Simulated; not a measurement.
# DyMn5, PBEsol: a self-consistent calculation at fixed positions

Program: an electronic-structure code (development build), plane waves with its own PAW datasets. The cell is a known structure type with other elements put in, at an estimated volume. It was generated, and needn't be a real material.

## Input

Lengths are in Å, energies in eV and positions fractional. Keys for the starting density, mixing and convergence are left out.

```yaml
crystal:
  lattice:
    - [2.55878964, 4.43195221, 0.0]
    - [-2.55878964, 4.43195221, 0.0]
    - [0.0, 0.0, 4.14950032]
  atoms:
    - { symbol: Dy, position: [0.0, 0.0, 0.0] }
    - { symbol: Mn, position: [0.5, 0.5, 0.5] }
    - { symbol: Mn, position: [0.5, 0.0, 0.5] }
    - { symbol: Mn, position: [0.0, 0.5, 0.5] }
    - { symbol: Mn, position: [0.3333, 0.3334, 0.0] }
    - { symbol: Mn, position: [0.6666, 0.6667, 0.0] }
kpoints:
  mp_grid: { grid: [4, 4, 4], shift: [0.0, 0.0, 0.0] }
magnetization:
  spin_polarized: false
scf:
  occupations: { method: fermi_dirac, width: 0.0366 }
  lower_state_search: "off"
hamiltonian:
  pseudopotentials: { kind: paw }
  xc: pbesol
basis:
  ecutwfc: 420
```

## Result

- Free energy: -29834.0219 eV per cell, -4972.3370 eV per atom (its zero depends on the PAW datasets)
- Energy extrapolated to zero smearing: -29833.9201 eV per cell
- Valence electrons: 95
- k-points at the start of the run: 21
- Spin: not polarised

Electrons near each atom are the smooth valence density's integral over a sphere (radii in Å: Dy 1.40, Mn 1.40). The spheres may overlap, only waves up to 11 Å⁻¹ are summed, and the values aren't ionic charges.

| Atom | Electrons |
|---|---|
| Dy 1 | 17.93 |
| Mn 2 | 14.67 |
| Mn 3 | 14.67 |
| Mn 4 | 14.67 |
| Mn 5 | 14.62 |
| Mn 6 | 14.62 |

Long-wave Fourier components of the smooth valence density, as its integral over the cell times exp(-iG·r), in electrons:

| h k l | d, Å | Re | Im |
|---|---|---|---|
| 0 1 0 | 4.432 | -9.26 | 0.00 |
| 1 0 0 | 4.432 | -9.26 | 0.00 |
| 1 1 0 | 4.432 | -9.25 | 0.00 |
| 0 0 1 | 4.149 | 3.10 | 0.00 |
| 0 1 1 | 3.029 | 12.7 | 0.00 |
| 0 1 -1 | 3.029 | 12.7 | 0.00 |
| 1 0 1 | 3.029 | 12.7 | 0.00 |
| 1 0 -1 | 3.029 | 12.7 | 0.00 |
| 1 1 1 | 3.029 | 12.7 | 0.00 |
| 1 1 -1 | 3.029 | 12.7 | 0.00 |
| 1 -1 0 | 2.559 | 20.4 | 0.01 |
| 1 2 0 | 2.559 | 20.4 | -0.01 |
| 2 1 0 | 2.559 | 20.4 | 0.01 |
| 0 2 0 | 2.216 | 26.1 | 0.01 |

This state isn't known to be the ground state.
